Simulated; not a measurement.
# Lu2B6Re2, PBE with spin-orbit coupling: a self-consistent calculation at fixed positions

Program: an electronic-structure code (development build), plane waves with its own PAW datasets. The cell is a known structure type with other elements put in, at an estimated volume. It was generated, and needn't be a real material.

## Input

Lengths are in Å, energies in eV and positions fractional. Keys for the starting density, mixing and convergence are left out.

```yaml
crystal:
  lattice:
    - [5.121735, 0.0, 0.0]
    - [-2.560867, 4.435555, 0.0]
    - [0.0, 0.0, 5.133826]
  atoms:
    - { symbol: Lu, position: [0.3333, 0.6667, 0.25] }
    - { symbol: Lu, position: [0.6666, 0.3333, 0.75] }
    - { symbol: B, position: [0.774, 0.548, 0.25] }
    - { symbol: B, position: [0.226, 0.774, 0.75] }
    - { symbol: B, position: [0.452, 0.226, 0.25] }
    - { symbol: B, position: [0.226, 0.452, 0.75] }
    - { symbol: B, position: [0.774, 0.226, 0.25] }
    - { symbol: B, position: [0.548, 0.774, 0.75] }
    - { symbol: Re, position: [0.0, 0.0, 0.0] }
    - { symbol: Re, position: [0.0, 0.0, 0.5] }
kpoints:
  mp_grid: { grid: [4, 4, 4], shift: [0.0, 0.0, 0.0] }
magnetization:
  noncollinear: true
  spin_orbit: true
scf:
  occupations: { method: fermi_dirac, width: 0.0681 }
hamiltonian:
  pseudopotentials: { kind: paw_fr }
  xc: pbe
basis:
  ecutwfc: 420
```

## Result

- Free energy: -52228.3621 eV per cell, -5222.8362 eV per atom (its zero depends on the PAW datasets)
- Energy extrapolated to zero smearing: -52228.3341 eV per cell
- Valence electrons: 98
- k-points at the start of the run: 21
- Spin: spinor wavefunctions, with every site's spin moment under 0.01 μB

Electrons near each atom are the smooth valence density's integral over a sphere (radii in Å: Lu 1.40, B 1.15, Re 1.40). The spheres may overlap, only waves up to 11 Å⁻¹ are summed, and the values aren't ionic charges.

| Atom | Electrons |
|---|---|
| Lu 1 | 23.05 |
| Lu 2 | 23.05 |
| B 3 | 3.29 |
| B 4 | 3.29 |
| B 5 | 3.29 |
| B 6 | 3.29 |
| B 7 | 3.29 |
| B 8 | 3.29 |
| Re 9 | 13.85 |
| Re 10 | 13.85 |

Long-wave Fourier components of the smooth valence density, as its integral over the cell times exp(-iG·r), in electrons:

| h k l | d, Å | Re | Im |
|---|---|---|---|
| 0 1 0 | 4.436 | -1.03 | 0.00 |
| 1 -1 0 | 4.436 | -1.04 | -0.01 |
| 1 0 0 | 4.436 | -1.04 | -0.01 |
| 0 1 1 | 3.356 | 26.1 | 0.00 |
| 0 1 -1 | 3.356 | -26.1 | 0.00 |
| 1 -1 1 | 3.356 | 26.1 | 0.01 |
| 1 -1 -1 | 3.356 | -26.1 | -0.01 |
| 1 0 1 | 3.356 | -26.1 | -0.01 |
| 1 0 -1 | 3.356 | 26.1 | 0.01 |
| 0 0 2 | 2.567 | -24.1 | 0.00 |
| 1 1 0 | 2.561 | 44.7 | 0.01 |
| 1 -2 0 | 2.561 | 44.7 | 0.01 |
| 2 -1 0 | 2.561 | 44.7 | 0.02 |
| 0 1 2 | 2.222 | 25.7 | 0.00 |

This state isn't known to be the ground state.
